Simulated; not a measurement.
# Al3Tm2Si2, r2SCAN: a self-consistent calculation at fixed positions

Program: an electronic-structure code (development build), plane waves with its own PAW datasets. The cell is strained, with displaced atoms. It was generated, and needn't be a real material.

## Input

Lengths are in Å, energies in eV and positions fractional. Keys for the starting density, mixing and convergence are left out.

```yaml
crystal:
  lattice:
    - [-0.03082, 3.959273, -0.000355]
    - [4.992147, -2.018263, -0.048479]
    - [1.240753, -0.008575, -6.279022]
  atoms:
    - { symbol: Al, position: [0.977965, 0.979401, 0.999699] }
    - { symbol: Tm, position: [0.683088, 0.281765, 0.666475] }
    - { symbol: Tm, position: [0.403435, 0.777444, 0.335888] }
    - { symbol: Al, position: [0.327037, 0.563386, 0.866488] }
    - { symbol: Al, position: [0.721184, 0.383061, 0.155646] }
    - { symbol: Si, position: [0.045854, 0.208552, 0.360595] }
    - { symbol: Si, position: [0.848381, 0.856497, 0.637476] }
kpoints:
  mp_grid: { grid: [5, 4, 3], shift: [0.0, 0.5, 0.5] }
magnetization:
  spin_polarized: false
scf:
  occupations: { method: gaussian, width: 0.0972 }
  lower_state_search: standard
hamiltonian:
  pseudopotentials: { kind: paw }
  xc: r2scan
basis:
  ecutwfc: 500
```

## Result

- Free energy: -28744.4092 eV per cell, -4106.3442 eV per atom (its zero depends on the PAW datasets)
- Energy extrapolated to zero smearing: -28744.3459 eV per cell
- Valence electrons: 63
- k-points at the start of the run: 30
- Spin: not polarised

Electrons near each atom are the smooth valence density's integral over a sphere (radii in Å: Al 1.40, Tm 1.40, Si 1.40). The spheres may overlap, only waves up to 11 Å⁻¹ are summed, and the values aren't ionic charges.

| Atom | Electrons |
|---|---|
| Al 1 | 2.11 |
| Tm 2 | 21.13 |
| Tm 3 | 21.11 |
| Al 4 | 2.21 |
| Al 5 | 2.38 |
| Si 6 | 3.90 |
| Si 7 | 3.84 |

Long-wave Fourier components of the smooth valence density, as its integral over the cell times exp(-iG·r), in electrons:

| h k l | d, Å | Re | Im |
|---|---|---|---|
| 0 0 1 | 6.267 | -20.3 | -0.05 |
| 0 1 0 | 4.872 | 0.58 | -0.63 |
| 0 1 1 | 4.293 | 26.5 | -5.48 |
| 1 -1 0 | 3.688 | -23.4 | 4.16 |
| 1 0 0 | 3.648 | -18.4 | 7.27 |
| 0 1 -1 | 3.516 | -27.0 | 5.02 |
| 1 -1 -1 | 3.290 | -6.37 | -1.26 |
| 1 0 1 | 3.263 | -11.9 | 2.05 |
| 0 0 2 | 3.133 | -15.8 | 0.27 |
| 1 -1 1 | 3.077 | 29.2 | -2.70 |
| 1 0 -1 | 3.053 | 29.6 | -8.15 |
| 0 1 2 | 2.919 | -24.5 | 5.12 |
| 1 -2 0 | 2.530 | 18.7 | 1.72 |
| 1 1 0 | 2.493 | 19.6 | -9.57 |

This state isn't known to be the ground state.
